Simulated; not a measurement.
# NiMn3N, HSE06: a self-consistent calculation at fixed positions

Program: an electronic-structure code (development build), plane waves with its own PAW datasets. The cell matches entry 1009044 of the Crystallography Open Database, at 0.986 times its volume per atom.

## Input

Lengths are in Å, energies in eV and positions fractional. Keys for the starting density, mixing and convergence are left out.

```yaml
crystal:
  lattice:
    - [3.86738, 0.0, 0.0]
    - [0.0, 3.86738, 0.0]
    - [0.0, 0.0, 3.86738]
  atoms:
    - { symbol: Ni, position: [0.0, 0.0, 0.0] }
    - { symbol: Mn, position: [0.0, 0.5, 0.5] }
    - { symbol: Mn, position: [0.5, 0.0, 0.5] }
    - { symbol: Mn, position: [0.5, 0.5, 0.0] }
    - { symbol: "N", position: [0.5, 0.5, 0.5] }
kpoints:
  mp_grid: { grid: [3, 3, 3], shift: [0, 0, 0] }
magnetization:
  spin_polarized: false
scf:
  occupations: { method: fermi_dirac }
hamiltonian:
  pseudopotentials: { kind: paw }
  xc: hse06
basis:
  ecutwfc: 420
```

## Result

The hybrid ran on the mesh above. Its free energy and density were then corrected to a 5×5×5 mesh, by adding the change that a PBE run showed between the two meshes.

- Free energy: -17908.8012 eV per cell, -3581.7602 eV per atom (its zero depends on the PAW datasets)
- Valence electrons: 68
- k-points at the start of the run: 4
- Spin: not polarised

Electrons near each atom are the smooth valence density's integral over a sphere (radii in Å: Ni 1.38, Mn 1.40, N 1.02). The spheres may overlap, only waves up to 11 Å⁻¹ are summed, and the values aren't ionic charges.

| Atom | Electrons |
|---|---|
| Ni 1 | 17.60 |
| Mn 2 | 14.97 |
| Mn 3 | 14.97 |
| Mn 4 | 14.97 |
| N 5 | 5.21 |

Long-wave Fourier components of the smooth valence density, as its integral over the cell times exp(-iG·r), in electrons:

| h k l | d, Å | Re | Im |
|---|---|---|---|
| 0 0 1 | 3.867 | -0.52 | 0.00 |
| 0 1 0 | 3.867 | -0.52 | 0.00 |
| 1 0 0 | 3.867 | -0.52 | 0.00 |
| 0 1 1 | 2.735 | 6.27 | 0.00 |
| 0 1 -1 | 2.735 | 6.27 | 0.00 |
| 1 0 1 | 2.735 | 6.27 | 0.00 |
| 1 0 -1 | 2.735 | 6.27 | 0.00 |
| 1 1 0 | 2.735 | 6.27 | 0.00 |
| 1 -1 0 | 2.735 | 6.27 | 0.00 |
| 1 1 1 | 2.233 | 33.8 | 0.00 |
| 1 1 -1 | 2.233 | 33.8 | 0.00 |
| 1 -1 1 | 2.233 | 33.8 | 0.00 |
| 1 -1 -1 | 2.233 | 33.8 | 0.00 |
| 0 0 2 | 1.934 | 33.8 | 0.00 |

This state isn't known to be the ground state.
